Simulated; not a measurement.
# Nb10Si6, r2SCAN: a self-consistent calculation at fixed positions

Program: an electronic-structure code (development build), plane waves with its own PAW datasets. The cell is strained, with displaced atoms. It was generated, and needn't be a real material.

## Input

Lengths are in Å, energies in eV and positions fractional. Keys for the starting density, mixing and convergence are left out.

```yaml
crystal:
  lattice:
    - [7.840719, 0.02458, 0.014658]
    - [-3.899072, 6.473303, -0.060775]
    - [0.01021, -0.042986, 5.238504]
  atoms:
    - { symbol: Nb, position: [0.254578, 0.013323, 0.244343] }
    - { symbol: Nb, position: [0.24966, 0.251584, 0.742621] }
    - { symbol: Nb, position: [0.003894, 0.253771, 0.244431] }
    - { symbol: Nb, position: [0.755445, 0.012233, 0.749928] }
    - { symbol: Nb, position: [0.759744, 0.753853, 0.249896] }
    - { symbol: Nb, position: [0.009353, 0.752764, 0.738006] }
    - { symbol: Si, position: [0.606726, 0.999225, 0.243378] }
    - { symbol: Si, position: [0.622807, 0.60993, 0.757391] }
    - { symbol: Si, position: [0.010408, 0.61584, 0.238777] }
    - { symbol: Si, position: [0.395627, 0.004055, 0.75805] }
    - { symbol: Si, position: [0.396684, 0.375245, 0.245412] }
    - { symbol: Si, position: [0.000577, 0.38954, 0.742992] }
    - { symbol: Nb, position: [0.334786, 0.671433, 0.993659] }
    - { symbol: Nb, position: [0.679857, 0.331987, 0.501675] }
    - { symbol: Nb, position: [0.673198, 0.329641, 0.993571] }
    - { symbol: Nb, position: [0.337079, 0.66004, 0.50509] }
kpoints:
  mp_grid: { grid: [3, 3, 4], shift: [0.5, 0.0, 0.5] }
magnetization:
  spin_polarized: false
scf:
  occupations: { method: fermi_dirac }
  lower_state_search: "off"
hamiltonian:
  pseudopotentials: { kind: paw }
  xc: r2scan
basis:
  ecutwfc: 500
```

## Result

- Free energy: -49480.0015 eV per cell, -3092.5001 eV per atom (its zero depends on the PAW datasets)
- Energy extrapolated to zero smearing: -49479.8214 eV per cell
- Valence electrons: 154
- k-points at the start of the run: 18
- Spin: not polarised

Electrons near each atom are the smooth valence density's integral over a sphere (radii in Å: Nb 1.40, Si 1.40). The spheres may overlap, only waves up to 11 Å⁻¹ are summed, and the values aren't ionic charges.

| Atom | Electrons |
|---|---|
| Nb 1 | 11.36 |
| Nb 2 | 11.23 |
| Nb 3 | 11.23 |
| Nb 4 | 11.30 |
| Nb 5 | 11.19 |
| Nb 6 | 11.25 |
| Si 7 | 3.74 |
| Si 8 | 3.67 |
| Si 9 | 3.73 |
| Si 10 | 3.77 |
| Si 11 | 3.78 |
| Si 12 | 3.85 |
| Nb 13 | 11.61 |
| Nb 14 | 11.64 |
| Nb 15 | 11.68 |
| Nb 16 | 11.57 |

Long-wave Fourier components of the smooth valence density, as its integral over the cell times exp(-iG·r), in electrons:

| h k l | d, Å | Re | Im |
|---|---|---|---|
| 1 0 0 | 6.729 | -1.75 | -0.01 |
| 1 -1 0 | 6.691 | -4.91 | 0.29 |
| 0 1 0 | 6.485 | -2.83 | -2.26 |
| 0 0 1 | 5.238 | 0.00 | 1.24 |
| 1 -1 1 | 4.148 | -1.70 | -1.84 |
| 1 0 -1 | 4.144 | -0.95 | 0.28 |
| 1 0 1 | 4.123 | -0.69 | -0.48 |
| 0 1 -1 | 4.108 | 1.25 | 0.53 |
| 1 -1 -1 | 4.101 | -0.10 | 1.77 |
| 0 1 1 | 4.042 | 0.79 | -0.82 |
| 2 -1 0 | 3.920 | 12.5 | -2.77 |
| 1 1 0 | 3.796 | 12.2 | 0.00 |
| 1 -2 0 | 3.776 | 12.1 | -1.68 |
| 2 0 0 | 3.365 | -27.8 | 1.63 |

This state isn't known to be the ground state.
